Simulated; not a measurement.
# Tm3SiCa3Ga2, a composed functional: a self-consistent calculation at fixed positions

Program: an electronic-structure code (development build), plane waves with its own PAW datasets. The cell is a known structure type with other elements put in, then strained and with its atoms displaced. It was generated, and needn't be a real material.

## Input

Lengths are in Å, energies in eV and positions fractional. Keys for the starting density, mixing and convergence are left out.

```yaml
crystal:
  lattice:
    - [3.589096, 6.146868, 0.05633]
    - [-3.655474, 6.185191, -0.037356]
    - [0.057084, 0.006675, 4.417995]
  atoms:
    - { symbol: Tm, position: [0.584185, 0.425655, 0.492108] }
    - { symbol: Tm, position: [0.449685, 0.982107, 0.519615] }
    - { symbol: Tm, position: [0.002966, 0.568866, 0.508551] }
    - { symbol: Si, position: [7.0e-06, 0.001964, 0.485611] }
    - { symbol: Ca, position: [0.231824, 0.77071, 0.000187] }
    - { symbol: Ca, position: [0.746115, 0.993364, 0.015837] }
    - { symbol: Ca, position: [0.00665, 0.231255, 0.977039] }
    - { symbol: Ga, position: [0.320158, 0.341991, 0.957727] }
    - { symbol: Ga, position: [0.672826, 0.658081, 0.001973] }
kpoints:
  mp_grid: { grid: [3, 3, 4], shift: [0.5, 0.5, 0.0] }
magnetization:
  spin_polarized: false
scf:
  occupations: { method: methfessel_paxton, width: 0.0942 }
  lower_state_search: "off"
hamiltonian:
  pseudopotentials: { kind: paw }
  xc:
    exchange: { pbe: { weight: 1.0, kappa: 0.953, mu: 0.1065 } }
    correlation: lda
basis:
  ecutwfc: 420
```

## Result

- Free energy: -52097.6691 eV per cell, -5788.6299 eV per atom (its zero depends on the PAW datasets)
- Energy extrapolated to zero smearing: -52097.6920 eV per cell
- Valence electrons: 129
- k-points at the start of the run: 19
- Spin: not polarised

Electrons near each atom are the smooth valence density's integral over a sphere (radii in Å: Tm 1.40, Si 1.40, Ca 1.40, Ga 1.40). The spheres may overlap, only waves up to 11 Å⁻¹ are summed, and the values aren't ionic charges.

| Atom | Electrons |
|---|---|
| Tm 1 | 20.98 |
| Tm 2 | 20.99 |
| Tm 3 | 20.99 |
| Si 4 | 3.54 |
| Ca 5 | 8.75 |
| Ca 6 | 8.77 |
| Ca 7 | 8.81 |
| Ga 8 | 12.25 |
| Ga 9 | 12.31 |

Long-wave Fourier components of the smooth valence density, as its integral over the cell times exp(-iG·r), in electrons:

| h k l | d, Å | Re | Im |
|---|---|---|---|
| 0 1 0 | 6.274 | -16.0 | 1.99 |
| 1 0 0 | 6.216 | -15.1 | 3.09 |
| 1 1 0 | 6.166 | -17.1 | -1.29 |
| 0 0 1 | 4.417 | -15.3 | 5.25 |
| 0 1 -1 | 3.648 | 7.29 | -0.69 |
| 1 0 1 | 3.642 | 14.7 | -3.90 |
| 1 -1 0 | 3.621 | -6.67 | -13.4 |
| 1 1 1 | 3.596 | 8.35 | -4.95 |
| 1 2 0 | 3.591 | -3.90 | -17.3 |
| 1 1 -1 | 3.585 | 9.09 | 5.13 |
| 0 1 1 | 3.577 | 11.8 | -0.79 |
| 1 0 -1 | 3.561 | 6.07 | -2.55 |
| 2 1 0 | 3.558 | -0.69 | 16.7 |
| 0 2 0 | 3.137 | 24.3 | 4.90 |

This state isn't known to be the ground state.
